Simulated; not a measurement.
# La3Ge4Cu4, r2SCAN: a self-consistent calculation at fixed positions

Program: an electronic-structure code (development build), plane waves with its own PAW datasets. The cell is a slab in vacuum. It was generated, and needn't be a real material.

## Input

Lengths are in Å, energies in eV and positions fractional. Keys for the starting density, mixing and convergence are left out.

```yaml
crystal:
  lattice:
    - [4.252918, 0.0, 0.0]
    - [0.022396, 6.743599, 0.0]
    - [0.0, 0.0, 23.00462747]
  atoms:
    - { symbol: La, position: [0.266323, 0.743629, 0.58074047] }
    - { symbol: La, position: [0.238732, 0.760484, 0.42500809] }
    - { symbol: La, position: [0.261558, 0.212496, 0.50911016] }
    - { symbol: Ge, position: [0.253424, 0.254328, 0.63050912] }
    - { symbol: Ge, position: [0.248875, 0.255455, 0.36949088] }
    - { symbol: Cu, position: [0.752452, 0.055278, 0.3994421], spin: 1.0 }
    - { symbol: Cu, position: [0.717009, 0.425383, 0.60573638], spin: 1.0 }
    - { symbol: Cu, position: [0.776346, 0.4211, 0.39923563], spin: 1.0 }
    - { symbol: Cu, position: [0.776399, 0.061558, 0.60159329], spin: 1.0 }
    - { symbol: Ge, position: [0.760059, 0.551439, 0.50896821] }
    - { symbol: Ge, position: [0.755802, 0.934913, 0.4999647] }
kpoints:
  mp_grid: { grid: [4, 3, 1], shift: [0.5, 0.0, 0.0] }
magnetization:
  spin_polarized: true
scf:
  occupations: { method: fermi_dirac }
hamiltonian:
  pseudopotentials: { kind: paw }
  xc: r2scan
efield:
  axis: 3
  dipole_correction: true
  amplitude: 0.185
basis:
  ecutwfc: 500
```

## Result

- Free energy: -62530.9859 eV per cell, -5684.6351 eV per atom (its zero depends on the PAW datasets)
- Energy extrapolated to zero smearing: -62530.8631 eV per cell
- Valence electrons: 165
- k-points at the start of the run: 6
- Spin: collinear
- Total spin moment of the cell: about -0.1 μB

Electrons near each atom are the smooth valence density's integral over a sphere (radii in Å: La 1.40, Ge 1.40, Cu 1.40). The spheres may overlap, only waves up to 11 Å⁻¹ are summed, and the values aren't ionic charges. The spin moments are the program's own, from other spheres that don't overlap.

| Atom | Electrons | Spin moment, μB |
|---|---|---|
| La 1 | 8.28 | 0.00 |
| La 2 | 8.26 | 0.01 |
| La 3 | 8.38 | -0.02 |
| Ge 4 | 13.01 | -0.07 |
| Ge 5 | 12.87 | 0.06 |
| Cu 6 | 18.61 | 0.01 |
| Cu 7 | 18.68 | -0.02 |
| Cu 8 | 18.52 | 0.02 |
| Cu 9 | 18.60 | -0.01 |
| Ge 10 | 13.22 | 0.00 |
| Ge 11 | 13.42 | 0.00 |

Long-wave Fourier components of the smooth valence density, as its integral over the cell times exp(-iG·r), in electrons:

| h k l | d, Å | Re | Im |
|---|---|---|---|
| 0 0 1 | 23.005 | -137 | 2.25 |
| 0 0 2 | 11.502 | 67.6 | -3.43 |
| 0 0 3 | 7.668 | 8.40 | 3.16 |
| 0 1 0 | 6.744 | 2.76 | -37.3 |
| 0 1 1 | 6.471 | -2.55 | 23.6 |
| 0 1 -1 | 6.471 | -3.28 | 26.6 |
| 0 1 2 | 5.817 | 2.60 | 6.28 |
| 0 1 -2 | 5.817 | 3.62 | 1.46 |
| 0 0 4 | 5.751 | -56.7 | -2.02 |
| 0 1 3 | 5.064 | -2.42 | -34.3 |
| 0 1 -3 | 5.064 | -3.19 | -29.6 |
| 0 0 5 | 4.601 | 61.1 | 1.17 |
| 0 1 4 | 4.376 | 1.53 | 44.9 |
| 0 1 -4 | 4.376 | 1.79 | 41.4 |

This state isn't known to be the ground state.
